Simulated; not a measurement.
# Ir3Nb, a composed functional: a self-consistent calculation at fixed positions

Program: an electronic-structure code (development build), plane waves with its own PAW datasets. The cell is a known structure type with other elements put in, at an estimated volume. It was generated, and needn't be a real material.

## Input

Lengths are in Å, energies in eV and positions fractional. Keys for the starting density, mixing and convergence are left out.

```yaml
crystal:
  lattice:
    - [3.91449057, 0.0, 0.0]
    - [0.0, 3.91449057, 0.0]
    - [0.0, 0.0, 3.91449057]
  atoms:
    - { symbol: Ir, position: [0.0, 0.5, 0.5] }
    - { symbol: Ir, position: [0.5, 0.0, 0.5] }
    - { symbol: Ir, position: [0.5, 0.5, 0.0] }
    - { symbol: Nb, position: [0.0, 0.0, 0.0] }
kpoints:
  mp_grid: { grid: [5, 5, 5], shift: [0.5, 0.5, 0.5] }
magnetization:
  spin_polarized: false
scf:
  occupations: { method: methfessel_paxton, width: 0.0689 }
  lower_state_search: "off"
hamiltonian:
  pseudopotentials: { kind: paw }
  xc: { exchange: r2scan, correlation: pbesol }
basis:
  ecutwfc: 500
```

## Result

- Free energy: -40459.0739 eV per cell, -10114.7685 eV per atom (its zero depends on the PAW datasets)
- Energy extrapolated to zero smearing: -40459.0732 eV per cell
- Valence electrons: 64
- k-points at the start of the run: 10
- Spin: not polarised

Electrons near each atom are the smooth valence density's integral over a sphere (radii in Å: Ir 1.40, Nb 1.40). The spheres may overlap, only waves up to 11 Å⁻¹ are summed, and the values aren't ionic charges.

| Atom | Electrons |
|---|---|
| Ir 1 | 16.22 |
| Ir 2 | 16.22 |
| Ir 3 | 16.22 |
| Nb 4 | 11.47 |

Long-wave Fourier components of the smooth valence density, as its integral over the cell times exp(-iG·r), in electrons:

| h k l | d, Å | Re | Im |
|---|---|---|---|
| 0 0 1 | 3.914 | -3.69 | 0.00 |
| 0 1 0 | 3.914 | -3.69 | 0.00 |
| 1 0 0 | 3.914 | -3.69 | 0.00 |
| 0 1 1 | 2.768 | -3.06 | 0.00 |
| 0 1 -1 | 2.768 | -3.06 | 0.00 |
| 1 0 1 | 2.768 | -3.06 | 0.00 |
| 1 0 -1 | 2.768 | -3.06 | 0.00 |
| 1 1 0 | 2.768 | -3.06 | 0.00 |
| 1 -1 0 | 2.768 | -3.06 | 0.00 |
| 1 1 1 | 2.260 | 25.5 | 0.00 |
| 1 1 -1 | 2.260 | 25.5 | 0.00 |
| 1 -1 1 | 2.260 | 25.5 | 0.00 |
| 1 -1 -1 | 2.260 | 25.5 | 0.00 |
| 0 0 2 | 1.957 | 19.8 | 0.00 |

This state isn't known to be the ground state.
